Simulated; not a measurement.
# BiPbO4Br2Sr2, PBE with spin-orbit coupling: a self-consistent calculation at fixed positions

Program: an electronic-structure code (development build), plane waves with its own PAW datasets. The cell is a crystal's, with a point defect. It was generated, and needn't be a real material.

## Input

Lengths are in Å, energies in eV and positions fractional. Keys for the starting density, mixing and convergence are left out.

```yaml
crystal:
  lattice:
    - [5.792782, 0.002249, -0.000845]
    - [2.89389, -6.463598, -0.002041]
    - [0.000827, -0.001425, -5.701464]
  atoms:
    - { symbol: Bi, position: [0.067153, 0.818228, 0.702812] }
    - { symbol: Pb, position: [0.925132, 0.157278, 0.223411] }
    - { symbol: O, position: [0.224091, 0.01663, 0.968113] }
    - { symbol: O, position: [0.707325, 0.051143, 0.458858] }
    - { symbol: O, position: [0.801349, 0.029076, 0.007848] }
    - { symbol: O, position: [0.292907, 0.933499, 0.499925] }
    - { symbol: Br, position: [0.748874, 0.54198, 0.760091] }
    - { symbol: Br, position: [0.237068, 0.488105, 0.236514] }
    - { symbol: Sr, position: [0.336251, 0.252421, 0.745442] }
    - { symbol: Sr, position: [0.596041, 0.798526, 0.234631] }
kpoints:
  mp_grid: { grid: [4, 3, 3], shift: [0.5, 0.5, 0.5] }
magnetization:
  noncollinear: true
  spin_orbit: true
scf:
  occupations: { method: fermi_dirac }
hamiltonian:
  pseudopotentials: { kind: paw_fr }
  xc: pbe
basis:
  ecutwfc: 420
```

## Result

- Free energy: -39314.4498 eV per cell, -3931.4450 eV per atom (its zero depends on the PAW datasets)
- Energy extrapolated to zero smearing: -39314.3914 eV per cell
- Valence electrons: 87
- k-points at the start of the run: 18
- Spin: spinor wavefunctions, with every site's spin moment under 0.01 μB

Electrons near each atom are the smooth valence density's integral over a sphere (radii in Å: Bi 1.40, Pb 1.40, O 0.95, Br 1.40, Sr 1.40). The spheres may overlap, only waves up to 11 Å⁻¹ are summed, and the values aren't ionic charges.

| Atom | Electrons |
|---|---|
| Bi 1 | 12.68 |
| Pb 2 | 12.47 |
| O 3 | 5.61 |
| O 4 | 5.56 |
| O 5 | 5.75 |
| O 6 | 5.62 |
| Br 7 | 6.11 |
| Br 8 | 6.09 |
| Sr 9 | 8.02 |
| Sr 10 | 8.13 |

Long-wave Fourier components of the smooth valence density, as its integral over the cell times exp(-iG·r), in electrons:

| h k l | d, Å | Re | Im |
|---|---|---|---|
| 0 1 0 | 6.465 | 24.8 | 1.16 |
| 0 0 1 | 5.702 | -0.21 | -0.25 |
| 1 0 0 | 5.288 | 10.7 | -2.10 |
| 1 1 0 | 5.285 | 8.16 | 0.98 |
| 0 1 1 | 4.277 | -6.70 | -8.88 |
| 0 1 -1 | 4.275 | 6.41 | -1.75 |
| 1 0 1 | 3.877 | 14.2 | 4.62 |
| 1 0 -1 | 3.877 | -7.07 | 0.00 |
| 1 1 1 | 3.877 | -6.42 | -5.18 |
| 1 1 -1 | 3.875 | 7.29 | -1.59 |
| 1 -1 0 | 3.459 | 4.13 | 2.52 |
| 1 2 0 | 3.457 | 12.6 | -1.57 |
| 0 2 0 | 3.232 | 4.06 | -1.09 |
| 1 -1 -1 | 2.958 | -21.6 | 0.64 |

This state isn't known to be the ground state.
